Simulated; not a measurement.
# Li2Tm2S4, r2SCAN +U: a self-consistent calculation at fixed positions

Program: an electronic-structure code (development build), plane waves with its own PAW datasets. The cell is a known structure type with other elements put in, at an estimated volume. It was generated, and needn't be a real material.

## Input

Lengths are in Å, energies in eV and positions fractional. Keys for the starting density, mixing and convergence are left out.

```yaml
crystal:
  lattice:
    - [0.0, 6.66721679, 0.0]
    - [-3.8493215, 4.44480781, 6.35447989]
    - [0.0, 4.44480781, 6.35447989]
  atoms:
    - { symbol: Li, position: [0.0, 0.0, 0.0] }
    - { symbol: Li, position: [0.5, 0.5, 0.5] }
    - { symbol: Tm, position: [0.0, 0.0, 0.5], spin: 2.0 }
    - { symbol: Tm, position: [0.5, 0.5, 0.0], spin: -2.0 }
    - { symbol: S, position: [0.01336, 0.5, 0.22996] }
    - { symbol: S, position: [0.51336, 0.0, 0.72996] }
    - { symbol: S, position: [0.48664, 0.0, 0.27004] }
    - { symbol: S, position: [0.98664, 0.5, 0.77004] }
kpoints:
  mp_grid: { grid: [4, 5, 6], shift: [0.0, 0.5, 0.0] }
magnetization:
  spin_polarized: true
scf:
  occupations: { method: cold, width: 0.039 }
hamiltonian:
  pseudopotentials: { kind: paw }
  xc: r2scan
  hubbard:
    projectors: all-electron-ortho-atomic
    sites: [{ species: Tm, l: f, u_eff: 3.2 }]
basis:
  ecutwfc: 500
```

## Result

- Free energy: -29894.9993 eV per cell, -3736.8749 eV per atom (its zero depends on the PAW datasets)
- Energy extrapolated to zero smearing: -29894.9993 eV per cell
- Valence electrons: 76
- k-points at the start of the run: 62
- Spin: collinear
- Total spin moment of the cell: about 0.0 μB

Electrons near each atom are the smooth valence density's integral over a sphere (radii in Å: Li 1.40, Tm 1.40, S 1.32). The spheres may overlap, only waves up to 11 Å⁻¹ are summed, and the values aren't ionic charges. The spin moments are the program's own, from other spheres that don't overlap.

| Atom | Electrons | Spin moment, μB |
|---|---|---|
| Li 1 | 2.43 | 0.00 |
| Li 2 | 2.43 | 0.00 |
| Tm 3 | 20.79 | 1.97 |
| Tm 4 | 20.79 | -1.97 |
| S 5 | 5.47 | 0.00 |
| S 6 | 5.47 | 0.00 |
| S 7 | 5.47 | 0.00 |
| S 8 | 5.47 | 0.00 |

Long-wave Fourier components of the smooth valence density, as its integral over the cell times exp(-iG·r), in electrons:

| h k l | d, Å | Re | Im |
|---|---|---|---|
| 0 1 1 | 6.354 | -38.6 | 0.00 |
| 1 0 1 | 3.284 | -28.4 | 0.00 |
| 1 2 1 | 3.284 | -28.4 | 0.00 |
| 2 1 1 | 3.284 | -28.4 | 0.00 |
| 0 2 2 | 3.177 | 24.5 | 0.00 |
| 1 1 0 | 3.147 | 24.0 | 0.00 |
| 1 -1 0 | 3.147 | 24.0 | 0.00 |
| 2 2 2 | 3.147 | 24.0 | 0.00 |
| 2 0 0 | 2.732 | 41.7 | 0.00 |
| 1 1 2 | 2.732 | 41.7 | 0.00 |
| 1 3 2 | 2.732 | 41.7 | 0.00 |
| 1 0 -1 | 2.510 | -22.8 | 0.00 |
| 1 -2 -1 | 2.510 | -22.8 | 0.00 |
| 2 3 3 | 2.510 | -22.8 | 0.00 |

This state isn't known to be the ground state. An open f shell has many self-consistent states, and a run often ends in a higher one.
